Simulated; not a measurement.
# O12V4In4, PBE: a self-consistent calculation at fixed positions

Program: an electronic-structure code (development build), plane waves with its own PAW datasets. The cell is a known structure type with other elements put in, at an estimated volume. It was generated, and needn't be a real material.

## Input

Lengths are in Å, energies in eV and positions fractional. Keys for the starting density, mixing and convergence are left out.

```yaml
crystal:
  lattice:
    - [1.60803323, 2.78519136, 0.0]
    - [-3.21606647, 5.57038272, 0.0]
    - [0.0, 0.0, 11.69734982]
  atoms:
    - { symbol: O, position: [0.3333, 0.1667, 0.0861] }
    - { symbol: O, position: [0.3333, 0.6667, 0.0861] }
    - { symbol: O, position: [0.6666, 0.33335, 0.5861] }
    - { symbol: O, position: [0.6666, 0.83335, 0.5861] }
    - { symbol: O, position: [0.3333, 0.1667, 0.4139] }
    - { symbol: O, position: [0.3333, 0.6667, 0.4139] }
    - { symbol: O, position: [0.6667, 0.33335, 0.9139] }
    - { symbol: O, position: [0.6667, 0.83335, 0.9139] }
    - { symbol: O, position: [0.0, 0.0, 0.25] }
    - { symbol: O, position: [0.0, 0.5, 0.25] }
    - { symbol: O, position: [0.0, 0.0, 0.75] }
    - { symbol: O, position: [0.0, 0.5, 0.75] }
    - { symbol: V, position: [0.3333, 0.1667, 0.25] }
    - { symbol: V, position: [0.3333, 0.6667, 0.25] }
    - { symbol: V, position: [0.6666, 0.33335, 0.75] }
    - { symbol: V, position: [0.6666, 0.83335, 0.75] }
    - { symbol: In, position: [0.0, 0.0, 0.0] }
    - { symbol: In, position: [0.0, 0.5, 0.0] }
    - { symbol: In, position: [0.0, 0.0, 0.5] }
    - { symbol: In, position: [0.0, 0.5, 0.5] }
kpoints:
  mp_grid: { grid: [6, 3, 2], shift: [0.0, 0.0, 0.5] }
magnetization:
  spin_polarized: true
scf:
  occupations: { method: fermi_dirac }
hamiltonian:
  pseudopotentials: { kind: paw }
  xc: pbe
basis:
  ecutwfc: 420
```

## Result

- Free energy: -40855.1508 eV per cell, -2042.7575 eV per atom (its zero depends on the PAW datasets)
- Energy extrapolated to zero smearing: -40855.0061 eV per cell
- Valence electrons: 176
- k-points at the start of the run: 18
- Spin: collinear
- Total spin moment of the cell: about 4.8 μB

Electrons near each atom are the smooth valence density's integral over a sphere (radii in Å: O 0.95, V 1.40, In 1.40). The spheres may overlap, only waves up to 11 Å⁻¹ are summed, and the values aren't ionic charges. The spin moments are the program's own, from other spheres that don't overlap.

| Atom | Electrons | Spin moment, μB |
|---|---|---|
| O 1 | 5.82 | 0.03 |
| O 2 | 5.82 | 0.03 |
| O 3 | 5.82 | 0.03 |
| O 4 | 5.82 | 0.03 |
| O 5 | 5.82 | 0.03 |
| O 6 | 5.82 | 0.03 |
| O 7 | 5.82 | 0.03 |
| O 8 | 5.82 | 0.03 |
| O 9 | 5.85 | -0.04 |
| O 10 | 5.85 | -0.04 |
| O 11 | 5.85 | -0.04 |
| O 12 | 5.85 | -0.04 |
| V 13 | 13.62 | 0.85 |
| V 14 | 13.62 | 0.85 |
| V 15 | 13.62 | 0.85 |
| V 16 | 13.62 | 0.85 |
| In 17 | 11.94 | 0.01 |
| In 18 | 11.94 | 0.01 |
| In 19 | 11.94 | 0.01 |
| In 20 | 11.94 | 0.01 |

Long-wave Fourier components of the smooth valence density, as the integral over the cell of the density times exp(-iG·r), in electrons:

| h k l | d, Å | Re | Im |
|---|---|---|---|
| 0 0 2 | 5.849 | -2.71 | 0.00 |
| 0 0 4 | 2.924 | 59.9 | 0.00 |
| 0 2 0 | 2.785 | 12.4 | 0.01 |
| 1 0 0 | 2.785 | 12.4 | -0.01 |
| 1 2 0 | 2.785 | 12.4 | 0.00 |
| 0 2 1 | 2.709 | -41.8 | 0.01 |
| 0 2 -1 | 2.709 | 41.8 | -0.01 |
| 1 0 1 | 2.709 | -41.8 | -0.01 |
| 1 0 -1 | 2.709 | 41.8 | 0.01 |
| 1 2 1 | 2.709 | 41.8 | 0.00 |
| 1 2 -1 | 2.709 | -41.8 | 0.00 |
| 0 2 2 | 2.515 | 16.9 | 0.00 |
| 0 2 -2 | 2.515 | 16.9 | 0.00 |
| 1 0 2 | 2.515 | 16.9 | 0.01 |

This state isn't known to be the ground state.
